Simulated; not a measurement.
# Sb2Na5, PBE with spin-orbit coupling: a self-consistent calculation at fixed positions

Program: an electronic-structure code (development build), plane waves with its own PAW datasets. The cell is a crystal's, with a point defect. It was generated, and needn't be a real material.

## Input

Lengths are in Å, energies in eV and positions fractional. Keys for the starting density, mixing and convergence are left out.

```yaml
crystal:
  lattice:
    - [5.322553, 0.036872, 0.012698]
    - [-2.629345, 4.655942, -0.12003]
    - [0.022517, -0.232777, 9.362451]
  atoms:
    - { symbol: Sb, position: [0.333784, 0.673552, 0.258803] }
    - { symbol: Sb, position: [0.669117, 0.357545, 0.739945] }
    - { symbol: Na, position: [0.017038, 0.999502, 0.248463] }
    - { symbol: Na, position: [0.983553, 0.969579, 0.747676] }
    - { symbol: Na, position: [0.326015, 0.656799, 0.576129] }
    - { symbol: Na, position: [0.683008, 0.339037, 0.07449] }
    - { symbol: Na, position: [0.667805, 0.323701, 0.417112] }
kpoints:
  mp_grid: { grid: [4, 4, 2], shift: [0.0, 0.0, 0.5] }
magnetization:
  noncollinear: true
  spin_orbit: true
scf:
  occupations: { method: methfessel_paxton, width: 0.0678 }
hamiltonian:
  pseudopotentials: { kind: paw_fr }
  xc: pbe
basis:
  ecutwfc: 420
```

## Result

- Free energy: -20407.9651 eV per cell, -2915.4236 eV per atom (its zero depends on the PAW datasets)
- Energy extrapolated to zero smearing: -20407.9657 eV per cell
- Valence electrons: 75
- k-points at the start of the run: 16
- Spin: spinor wavefunctions, with every site's spin moment under 0.01 μB

Electrons near each atom are the smooth valence density's integral over a sphere (radii in Å: Sb 1.40, Na 1.40). The spheres may overlap, only waves up to 11 Å⁻¹ are summed, and the values aren't ionic charges.

| Atom | Electrons |
|---|---|
| Sb 1 | 13.11 |
| Sb 2 | 13.10 |
| Na 3 | 8.29 |
| Na 4 | 8.28 |
| Na 5 | 8.27 |
| Na 6 | 8.20 |
| Na 7 | 8.27 |

Long-wave Fourier components of the smooth valence density, as its integral over the cell times exp(-iG·r), in electrons:

| h k l | d, Å | Re | Im |
|---|---|---|---|
| 0 0 1 | 9.354 | -9.12 | -4.18 |
| 0 0 2 | 4.677 | -26.1 | -6.32 |
| 0 1 0 | 4.670 | -9.60 | -4.12 |
| 1 0 0 | 4.652 | -7.07 | 6.84 |
| 1 -1 0 | 4.597 | -7.91 | -8.41 |
| 0 1 -1 | 4.263 | -4.78 | -4.92 |
| 1 0 -1 | 4.199 | 15.9 | 4.36 |
| 1 -1 1 | 4.173 | 14.5 | -1.69 |
| 1 0 1 | 4.133 | -7.57 | 7.94 |
| 0 1 1 | 4.098 | 11.8 | -5.71 |
| 1 -1 -1 | 4.079 | -7.04 | -9.71 |
| 0 1 -2 | 3.389 | -12.7 | -9.03 |
| 1 0 -2 | 3.332 | -6.49 | 1.55 |
| 1 -1 2 | 3.326 | -8.08 | 1.36 |

This state isn't known to be the ground state.
